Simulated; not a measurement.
# Pb4Mg7Ir, PBE: a self-consistent calculation at fixed positions

Program: an electronic-structure code (development build), plane waves with its own PAW datasets. The cell is a crystal's, with a point defect. It was generated, and needn't be a real material.

## Input

Lengths are in Å, energies in eV and positions fractional. Keys for the starting density, mixing and convergence are left out.

```yaml
crystal:
  lattice:
    - [-6.73152, 0.07703, 0.102647]
    - [-0.102647, -0.133617, 6.781066]
    - [3.237407, 6.671695, 3.205593]
  atoms:
    - { symbol: Pb, position: [0.019171, 0.001838, 0.992423] }
    - { symbol: Pb, position: [0.48283, 0.459714, 0.02143] }
    - { symbol: Pb, position: [0.744108, 0.737892, 0.517483] }
    - { symbol: Pb, position: [0.271541, 0.24659, 0.494566] }
    - { symbol: Mg, position: [0.89716, 0.067671, 0.278946] }
    - { symbol: Mg, position: [0.340765, 0.678853, 0.202493] }
    - { symbol: Mg, position: [0.630923, 0.857105, 0.739463] }
    - { symbol: Mg, position: [0.165194, 0.373357, 0.716398] }
    - { symbol: Ir, position: [0.684768, 0.346484, 0.811093] }
    - { symbol: Mg, position: [0.142474, 0.876877, 0.757152] }
    - { symbol: Mg, position: [0.925569, 0.619519, 0.251024] }
    - { symbol: Mg, position: [0.388729, 0.118116, 0.274256] }
kpoints:
  mp_grid: { grid: [3, 3, 3], shift: [0.5, 0.0, 0.0] }
magnetization:
  spin_polarized: false
scf:
  occupations: { method: fermi_dirac }
  lower_state_search: "off"
hamiltonian:
  pseudopotentials: { kind: paw }
  xc: pbe
basis:
  ecutwfc: 420
```

## Result

- Free energy: -73024.1155 eV per cell, -6085.3430 eV per atom (its zero depends on the PAW datasets)
- Energy extrapolated to zero smearing: -73024.0074 eV per cell
- Valence electrons: 143
- k-points at the start of the run: 14
- Spin: not polarised

Electrons near each atom are the smooth valence density's integral over a sphere (radii in Å: Pb 1.40, Mg 1.40, Ir 1.40). The spheres may overlap, only waves up to 11 Å⁻¹ are summed, and the values aren't ionic charges.

| Atom | Electrons |
|---|---|
| Pb 1 | 12.34 |
| Pb 2 | 12.21 |
| Pb 3 | 12.23 |
| Pb 4 | 12.29 |
| Mg 5 | 8.85 |
| Mg 6 | 9.00 |
| Mg 7 | 8.90 |
| Mg 8 | 8.94 |
| Ir 9 | 15.67 |
| Mg 10 | 8.93 |
| Mg 11 | 8.87 |
| Mg 12 | 9.04 |

Long-wave Fourier components of the smooth valence density, as its integral over the cell times exp(-iG·r), in electrons:

| h k l | d, Å | Re | Im |
|---|---|---|---|
| 0 0 1 | 6.772 | 3.18 | 5.39 |
| 0 1 0 | 6.158 | 1.23 | -4.19 |
| 1 0 0 | 6.083 | -0.53 | -0.86 |
| 1 0 -1 | 5.969 | 7.92 | 3.93 |
| 0 1 1 | 5.964 | 2.09 | -6.81 |
| 1 1 0 | 4.850 | 4.71 | 3.62 |
| 1 -1 -1 | 4.701 | -5.97 | -5.49 |
| 1 1 -1 | 3.964 | 40.6 | -2.56 |
| 1 -1 0 | 3.945 | 29.6 | -8.94 |
| 1 1 1 | 3.921 | 52.0 | 2.71 |
| 0 1 -1 | 3.828 | -9.02 | 1.92 |
| 1 0 1 | 3.791 | -9.77 | -1.78 |
| 1 -1 -2 | 3.784 | 26.4 | 4.61 |
| 1 0 -2 | 3.708 | 5.87 | -3.59 |

This state isn't known to be the ground state.
